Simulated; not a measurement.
# As8Sr6, PBE: a self-consistent calculation at fixed positions

Program: an electronic-structure code (development build), plane waves with its own PAW datasets. The cell matches entry 7221205 of the Crystallography Open Database, at 0.983 times its volume per atom.

## Input

Lengths are in Å, energies in eV and positions fractional. Keys for the starting density, mixing and convergence are left out.

```yaml
crystal:
  lattice:
    - [-7.378727, 0.0, 2.968396]
    - [0.0, 0.0, 5.936793]
    - [0.0, 8.895245, 2.968396]
  atoms:
    - { symbol: As, position: [0.8284, 0.8438, 0.9942] }
    - { symbol: As, position: [0.1716, 0.6664, 0.0058] }
    - { symbol: As, position: [0.6716, 0.9222, 0.4942] }
    - { symbol: As, position: [0.3284, 0.088, 0.5058] }
    - { symbol: As, position: [0.3278, 0.3978, 0.841] }
    - { symbol: As, position: [0.6722, 0.5666, 0.159] }
    - { symbol: As, position: [0.1722, 0.9756, 0.341] }
    - { symbol: As, position: [0.8278, 0.4888, 0.659] }
    - { symbol: Sr, position: [0.0, 0.25, 0.0] }
    - { symbol: Sr, position: [0.5, 0.5, 0.5] }
    - { symbol: Sr, position: [0.496, 0.1418, 0.165] }
    - { symbol: Sr, position: [0.504, 0.8028, 0.835] }
    - { symbol: Sr, position: [0.004, 0.8878, 0.665] }
    - { symbol: Sr, position: [0.996, 0.5568, 0.335] }
kpoints:
  mp_grid: { grid: [3, 4, 2], shift: [0.0, 0.5, 0.5] }
magnetization:
  spin_polarized: false
scf:
  occupations: { method: fermi_dirac }
  lower_state_search: "off"
hamiltonian:
  pseudopotentials: { kind: paw }
  xc: pbe
basis:
  ecutwfc: 420
```

## Result

- Free energy: -60127.8010 eV per cell, -4294.8429 eV per atom (its zero depends on the PAW datasets)
- Energy extrapolated to zero smearing: -60127.7959 eV per cell
- Valence electrons: 180
- k-points at the start of the run: 12
- Spin: not polarised

Electrons near each atom are the smooth valence density's integral over a sphere (radii in Å: As 1.40, Sr 1.40). The spheres may overlap, only waves up to 11 Å⁻¹ are summed, and the values aren't ionic charges.

| Atom | Electrons |
|---|---|
| As 1 | 14.13 |
| As 2 | 14.13 |
| As 3 | 14.13 |
| As 4 | 14.13 |
| As 5 | 14.12 |
| As 6 | 14.12 |
| As 7 | 14.12 |
| As 8 | 14.12 |
| Sr 9 | 8.06 |
| Sr 10 | 8.06 |
| Sr 11 | 8.07 |
| Sr 12 | 8.07 |
| Sr 13 | 8.07 |
| Sr 14 | 8.07 |

Long-wave Fourier components of the smooth valence density, as its integral over the cell times exp(-iG·r), in electrons:

| h k l | d, Å | Re | Im |
|---|---|---|---|
| 1 0 1 | 5.679 | 11.1 | 0.00 |
| 1 0 -1 | 5.679 | 11.1 | 0.00 |
| 0 1 0 | 5.261 | -1.02 | 21.1 |
| 0 1 1 | 5.261 | -21.1 | -1.02 |
| 1 1 0 | 5.261 | -21.1 | -1.02 |
| 1 1 1 | 5.261 | -1.02 | 21.1 |
| 0 0 2 | 4.448 | 29.0 | 0.00 |
| 0 1 2 | 4.036 | 21.1 | 23.0 |
| 0 1 -1 | 4.036 | -23.0 | 21.1 |
| 1 1 2 | 4.036 | -23.0 | 21.1 |
| 1 1 -1 | 4.036 | 21.1 | 23.0 |
| 1 0 2 | 3.809 | 33.7 | 0.00 |
| 1 0 -2 | 3.809 | -33.7 | 0.00 |
| 2 1 0 | 3.705 | 20.3 | -17.0 |

This state isn't known to be the ground state.
